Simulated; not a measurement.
# RhOs, a composed functional +U: a self-consistent calculation at fixed positions

Program: an electronic-structure code (development build), plane waves with its own PAW datasets. The cell is a known structure type with other elements put in, at an estimated volume. It was generated, and needn't be a real material.

## Input

Lengths are in Å, energies in eV and positions fractional. Keys for the starting density, mixing and convergence are left out.

```yaml
crystal:
  lattice:
    - [3.112447, 0.0, 0.0]
    - [0.0, 3.112447, 0.0]
    - [0.0, 0.0, 3.112447]
  atoms:
    - { symbol: Rh, position: [0.5, 0.5, 0.5] }
    - { symbol: Os, position: [0.0, 0.0, 0.0] }
kpoints:
  mp_grid: { grid: [6, 6, 6], shift: [0.0, 0.0, 0.0] }
magnetization:
  spin_polarized: false
scf:
  occupations: { method: fermi_dirac }
  lower_state_search: "off"
hamiltonian:
  pseudopotentials: { kind: paw }
  xc:
    exchange: { pbe: { weight: 1.0, kappa: 0.937, mu: 0.1384 } }
    correlation: pbesol
  hubbard:
    projectors: all-electron-ortho-atomic
    sites:
      - { species: Os, l: d, u_eff: 2.72 }
      - { species: Rh, l: d, u_eff: 2.37 }
basis:
  ecutwfc: 420
```

## Result

- Free energy: -17621.6076 eV per cell, -8810.8038 eV per atom (its zero depends on the PAW datasets)
- Energy extrapolated to zero smearing: -17621.5511 eV per cell
- Valence electrons: 33
- k-points at the start of the run: 20
- Spin: not polarised

Electrons near each atom are the smooth valence density's integral over a sphere (radii in Å: Rh 1.40, Os 1.40). The spheres may overlap, only waves up to 11 Å⁻¹ are summed, and the values aren't ionic charges.

| Atom | Electrons |
|---|---|
| Rh 1 | 16.46 |
| Os 2 | 14.74 |

Eigenvalues of the Hubbard occupation matrices (for one spin):

- Rh 1 4d: 0.78 0.78 0.78 0.89 0.89
- Os 2 5d: 0.64 0.64 0.72 0.72 0.72

Long-wave Fourier components of the smooth valence density, as its integral over the cell times exp(-iG·r), in electrons:

| h k l | d, Å | Re | Im |
|---|---|---|---|
| 0 0 1 | 3.112 | -1.66 | 0.00 |
| 0 1 0 | 3.112 | -1.66 | 0.00 |
| 1 0 0 | 3.112 | -1.66 | 0.00 |
| 0 1 1 | 2.201 | 13.6 | 0.00 |
| 0 1 -1 | 2.201 | 13.6 | 0.00 |
| 1 0 1 | 2.201 | 13.6 | 0.00 |
| 1 0 -1 | 2.201 | 13.6 | 0.00 |
| 1 1 0 | 2.201 | 13.6 | 0.00 |
| 1 -1 0 | 2.201 | 13.6 | 0.00 |
| 1 1 1 | 1.797 | -1.42 | 0.00 |
| 1 1 -1 | 1.797 | -1.42 | 0.00 |
| 1 -1 1 | 1.797 | -1.42 | 0.00 |
| 1 -1 -1 | 1.797 | -1.42 | 0.00 |
| 0 0 2 | 1.556 | 7.02 | 0.00 |

This state isn't known to be the ground state.
